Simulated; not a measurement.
# H2O4In2, PBE: a self-consistent calculation at fixed positions

Program: an electronic-structure code (development build), plane waves with its own PAW datasets. The cell is strained, with displaced atoms. It was generated, and needn't be a real material.

## Input

Lengths are in Å, energies in eV and positions fractional. Keys for the starting density, mixing and convergence are left out.

```yaml
crystal:
  lattice:
    - [5.507841, 0.111766, 0.049491]
    - [0.096892, 4.478128, 0.009476]
    - [0.030767, 0.006795, 3.342877]
  atoms:
    - { symbol: H, position: [0.520202, 0.211467, 0.999409] }
    - { symbol: H, position: [0.018899, 0.789512, 0.502192] }
    - { symbol: O, position: [0.640004, 0.016009, 0.002922] }
    - { symbol: O, position: [0.131947, 0.9855, 0.501388] }
    - { symbol: O, position: [0.361255, 0.471213, 0.00283] }
    - { symbol: O, position: [0.864067, 0.523793, 0.495701] }
    - { symbol: In, position: [0.003417, 0.266996, 0.997847] }
    - { symbol: In, position: [0.501704, 0.733121, 0.502434] }
kpoints:
  mp_grid: { grid: [3, 4, 5], shift: [0.0, 0.5, 0.5] }
magnetization:
  spin_polarized: false
scf:
  occupations: { method: fermi_dirac }
  lower_state_search: "off"
hamiltonian:
  pseudopotentials: { kind: paw }
  xc: pbe
basis:
  ecutwfc: 420
```

## Result

- Free energy: -13498.1102 eV per cell, -1687.2638 eV per atom (its zero depends on the PAW datasets)
- Energy extrapolated to zero smearing: -13498.1102 eV per cell
- Valence electrons: 52
- k-points at the start of the run: 30
- Spin: not polarised

Electrons near each atom are the smooth valence density's integral over a sphere (radii in Å: H 0.66, O 0.95, In 1.40). The spheres may overlap, only waves up to 11 Å⁻¹ are summed, and the values aren't ionic charges.

| Atom | Electrons |
|---|---|
| H 1 | 0.90 |
| H 2 | 0.83 |
| O 3 | 5.78 |
| O 4 | 5.79 |
| O 5 | 5.68 |
| O 6 | 5.70 |
| In 7 | 11.55 |
| In 8 | 11.49 |

Long-wave Fourier components of the smooth valence density, as the integral over the cell of the density times exp(-iG·r), in electrons:

| h k l | d, Å | Re | Im |
|---|---|---|---|
| 1 0 0 | 5.503 | 0.28 | 0.02 |
| 0 1 0 | 4.475 | -1.69 | -0.21 |
| 1 1 0 | 3.546 | -0.53 | -13.9 |
| 1 -1 0 | 3.403 | 0.71 | 13.9 |
| 1 0 1 | 2.880 | 2.14 | -0.17 |
| 1 0 -1 | 2.834 | 1.85 | -0.24 |
| 2 0 0 | 2.752 | 12.4 | -0.66 |
| 0 1 1 | 2.683 | -0.01 | -16.5 |
| 0 1 -1 | 2.673 | 0.04 | -16.7 |
| 1 1 1 | 2.450 | -1.50 | 11.8 |
| 1 1 -1 | 2.415 | -1.97 | 11.4 |
| 1 -1 1 | 2.395 | -1.61 | 11.3 |
| 2 1 0 | 2.389 | -1.03 | -14.7 |
| 1 -1 -1 | 2.375 | -1.32 | 11.1 |

This state isn't known to be the ground state.
